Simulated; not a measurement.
# Be4Pd4, r2SCAN: a self-consistent calculation at fixed positions

Program: an electronic-structure code (development build), plane waves with its own PAW datasets. The cell is strained, with displaced atoms. It was generated, and needn't be a real material.

## Input

Lengths are in Å, energies in eV and positions fractional. Keys for the starting density, mixing and convergence are left out.

```yaml
crystal:
  lattice:
    - [2.968749, 2.796101, -2.762172]
    - [-2.842358, 2.73955, 2.832013]
    - [2.966975, 0.098116, 2.858515]
  atoms:
    - { symbol: Be, position: [0.975559, 0.958371, 0.991899] }
    - { symbol: Be, position: [0.490054, 0.519227, 0.007295] }
    - { symbol: Be, position: [0.768273, 0.250423, 0.53918] }
    - { symbol: Be, position: [0.245732, 0.733901, 0.502193] }
    - { symbol: Pd, position: [0.262354, 0.261215, 0.500754] }
    - { symbol: Pd, position: [0.745964, 0.762535, 0.511708] }
    - { symbol: Pd, position: [0.482894, 0.994544, 0.977552] }
    - { symbol: Pd, position: [0.997361, 0.50911, 0.004359] }
kpoints:
  mp_grid: { grid: [4, 4, 5], shift: [0.0, 0.0, 0.5] }
magnetization:
  spin_polarized: false
scf:
  occupations: { method: cold, width: 0.0119 }
  lower_state_search: "off"
hamiltonian:
  pseudopotentials: { kind: paw }
  xc: r2scan
basis:
  ecutwfc: 500
```

## Result

- Free energy: -28320.4319 eV per cell, -3540.0540 eV per atom (its zero depends on the PAW datasets)
- Energy extrapolated to zero smearing: -28320.4319 eV per cell
- Valence electrons: 80
- k-points at the start of the run: 42
- Spin: not polarised

Electrons near each atom are the smooth valence density's integral over a sphere (radii in Å: Be 1.31, Pd 1.40). The spheres may overlap, only waves up to 11 Å⁻¹ are summed, and the values aren't ionic charges.

| Atom | Electrons |
|---|---|
| Be 1 | 2.16 |
| Be 2 | 2.13 |
| Be 3 | 2.12 |
| Be 4 | 2.13 |
| Pd 5 | 17.52 |
| Pd 6 | 17.60 |
| Pd 7 | 17.58 |
| Pd 8 | 17.58 |

Long-wave Fourier components of the smooth valence density, as its integral over the cell times exp(-iG·r), in electrons:

| h k l | d, Å | Re | Im |
|---|---|---|---|
| 1 0 0 | 4.588 | -1.29 | -1.21 |
| 0 1 0 | 4.533 | -0.01 | 1.79 |
| 0 0 1 | 4.113 | -0.08 | 3.01 |
| 1 -1 0 | 4.030 | -0.01 | -0.42 |
| 1 0 1 | 3.160 | 0.52 | -2.97 |
| 0 1 1 | 3.075 | -0.88 | 3.51 |
| 0 1 -1 | 3.018 | 0.57 | -0.75 |
| 1 0 -1 | 2.973 | 2.04 | 0.94 |
| 1 -1 1 | 2.934 | -43.5 | -3.44 |
| 1 -1 -1 | 2.827 | -42.3 | -2.25 |
| 1 1 0 | 2.765 | -41.5 | 1.30 |
| 2 -1 0 | 2.429 | -2.17 | 0.72 |
| 1 -2 0 | 2.405 | 1.03 | 0.85 |
| 1 1 1 | 2.348 | 0.20 | -4.36 |

This state isn't known to be the ground state.
